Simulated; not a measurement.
# I6Hf2, a composed functional: a self-consistent calculation at fixed positions

Program: an electronic-structure code (development build), plane waves with its own PAW datasets. The cell is a known structure type with other elements put in, at an estimated volume. It was generated, and needn't be a real material.

## Input

Lengths are in Å, energies in eV and positions fractional. Keys for the starting density, mixing and convergence are left out.

```yaml
crystal:
  lattice:
    - [7.432292, 0.0, 0.0]
    - [-3.716146, 6.436561, 0.0]
    - [-3.716146, 2.14552, 6.909696]
  atoms:
    - { symbol: I, position: [0.07123, 0.58246, 0.24936] }
    - { symbol: I, position: [0.41754, 0.23941, 0.24936] }
    - { symbol: I, position: [0.76059, 0.92877, 0.24936] }
    - { symbol: I, position: [0.92877, 0.41754, 0.75064] }
    - { symbol: I, position: [0.58246, 0.76059, 0.75064] }
    - { symbol: I, position: [0.23941, 0.07123, 0.75064] }
    - { symbol: Hf, position: [0.16627, 0.83373, 0.49881] }
    - { symbol: Hf, position: [0.83373, 0.16627, 0.50119] }
kpoints:
  mp_grid: { grid: [3, 3, 3], shift: [0.0, 0.0, 0.5] }
magnetization:
  spin_polarized: false
scf:
  occupations: { method: fermi_dirac }
  lower_state_search: "off"
hamiltonian:
  pseudopotentials: { kind: paw }
  xc: { exchange: r2scan, correlation: pbesol }
basis:
  ecutwfc: 500
```

## Result

- Free energy: -76723.8868 eV per cell, -9590.4859 eV per atom (its zero depends on the PAW datasets)
- Energy extrapolated to zero smearing: -76723.7422 eV per cell
- Valence electrons: 154
- k-points at the start of the run: 6
- Spin: not polarised

Electrons near each atom are the smooth valence density's integral over a sphere (radii in Å: I 1.40, Hf 1.40). The spheres may overlap, only waves up to 11 Å⁻¹ are summed, and the values aren't ionic charges.

| Atom | Electrons |
|---|---|
| I 1 | 15.11 |
| I 2 | 15.11 |
| I 3 | 15.11 |
| I 4 | 15.11 |
| I 5 | 15.11 |
| I 6 | 15.11 |
| Hf 7 | 23.65 |
| Hf 8 | 23.65 |

Long-wave Fourier components of the smooth valence density, as the integral over the cell of the density times exp(-iG·r), in electrons:

| h k l | d, Å | Re | Im |
|---|---|---|---|
| 0 0 1 | 6.910 | -46.8 | 0.00 |
| 0 1 0 | 6.147 | 26.0 | 0.00 |
| 1 0 0 | 6.147 | 26.0 | 0.00 |
| 1 -1 -1 | 6.147 | 26.0 | 0.00 |
| 0 1 1 | 5.468 | -24.1 | 0.00 |
| 1 -1 0 | 5.468 | -24.1 | 0.00 |
| 1 0 -1 | 5.468 | -24.1 | 0.00 |
| 0 1 -1 | 4.037 | -18.7 | 0.00 |
| 1 0 1 | 4.037 | -18.7 | 0.00 |
| 1 -1 -2 | 4.037 | -18.7 | 0.00 |
| 1 1 0 | 3.716 | 3.55 | 0.00 |
| 1 -2 -1 | 3.716 | 3.55 | 0.00 |
| 2 -1 -1 | 3.716 | 3.55 | 0.00 |
| 0 1 2 | 3.485 | 16.1 | 0.00 |

This state isn't known to be the ground state.
